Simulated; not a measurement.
# P8Sc6Ir2, PBE: a self-consistent calculation at fixed positions

Program: an electronic-structure code (development build), plane waves with its own PAW datasets. The cell is a known structure type with other elements put in, at an estimated volume. It was generated, and needn't be a real material.

## Input

Lengths are in Å, energies in eV and positions fractional. Keys for the starting density, mixing and convergence are left out.

```yaml
crystal:
  lattice:
    - [6.299579, 0.0, 0.0]
    - [3.14979, -6.885594, 0.0]
    - [1.667528, 0.0, -6.074634]
  atoms:
    - { symbol: P, position: [0.2901, 0.2582, 0.9187] }
    - { symbol: P, position: [0.4517, 0.2582, 0.0813] }
    - { symbol: P, position: [0.7099, 0.7418, 0.0813] }
    - { symbol: P, position: [0.5483, 0.7418, 0.9187] }
    - { symbol: P, position: [0.0466, 0.7438, 0.4184] }
    - { symbol: P, position: [0.2096, 0.7438, 0.5816] }
    - { symbol: P, position: [0.9534, 0.2562, 0.5816] }
    - { symbol: P, position: [0.7904, 0.2562, 0.4184] }
    - { symbol: Sc, position: [0.18953, 0.62094, 0.0] }
    - { symbol: Sc, position: [0.81047, 0.37906, 0.0] }
    - { symbol: Sc, position: [0.30846, 0.38308, 0.5] }
    - { symbol: Sc, position: [0.69154, 0.61692, 0.5] }
    - { symbol: Sc, position: [0.761, 0.0, 0.7621] }
    - { symbol: Sc, position: [0.239, 0.0, 0.2379] }
    - { symbol: Ir, position: [0.27099, 0.0, 0.72876] }
    - { symbol: Ir, position: [0.72901, 0.0, 0.27124] }
kpoints:
  mp_grid: { grid: [3, 3, 3], shift: [0.0, 0.5, 0.5] }
magnetization:
  spin_polarized: false
scf:
  occupations: { method: fermi_dirac, width: 0.0851 }
  lower_state_search: "off"
hamiltonian:
  pseudopotentials: { kind: paw }
  xc: pbe
basis:
  ecutwfc: 420
```

## Result

- Free energy: -42729.2896 eV per cell, -2670.5806 eV per atom (its zero depends on the PAW datasets)
- Energy extrapolated to zero smearing: -42729.1807 eV per cell
- Valence electrons: 140
- k-points at the start of the run: 10
- Spin: not polarised

Electrons near each atom are the smooth valence density's integral over a sphere (radii in Å: P 1.39, Sc 1.40, Ir 1.40). The spheres may overlap, only waves up to 11 Å⁻¹ are summed, and the values aren't ionic charges.

| Atom | Electrons |
|---|---|
| P 1 | 5.81 |
| P 2 | 5.81 |
| P 3 | 5.81 |
| P 4 | 5.81 |
| P 5 | 5.80 |
| P 6 | 5.80 |
| P 7 | 5.80 |
| P 8 | 5.80 |
| Sc 9 | 9.70 |
| Sc 10 | 9.70 |
| Sc 11 | 9.70 |
| Sc 12 | 9.70 |
| Sc 13 | 9.69 |
| Sc 14 | 9.69 |
| Ir 15 | 16.06 |
| Ir 16 | 16.06 |

Long-wave Fourier components of the smooth valence density, as its integral over the cell times exp(-iG·r), in electrons:

| h k l | d, Å | Re | Im |
|---|---|---|---|
| 0 1 0 | 6.886 | 20.0 | 0.00 |
| 0 0 1 | 6.075 | -2.51 | 0.00 |
| 1 0 0 | 5.558 | -2.28 | 0.00 |
| 1 1 0 | 5.558 | -2.28 | 0.00 |
| 1 0 1 | 4.708 | 13.2 | 0.00 |
| 1 1 1 | 4.708 | 13.2 | 0.00 |
| 0 1 1 | 4.555 | -2.13 | 0.00 |
| 0 1 -1 | 4.555 | -2.13 | 0.00 |
| 1 0 -1 | 3.681 | -11.2 | 0.00 |
| 1 1 -1 | 3.681 | -11.2 | 0.00 |
| 1 -1 0 | 3.662 | -2.21 | 0.00 |
| 1 2 0 | 3.662 | -2.21 | 0.00 |
| 0 2 0 | 3.443 | 20.1 | 0.00 |
| 1 -1 1 | 3.384 | -9.12 | 0.00 |

This state isn't known to be the ground state.
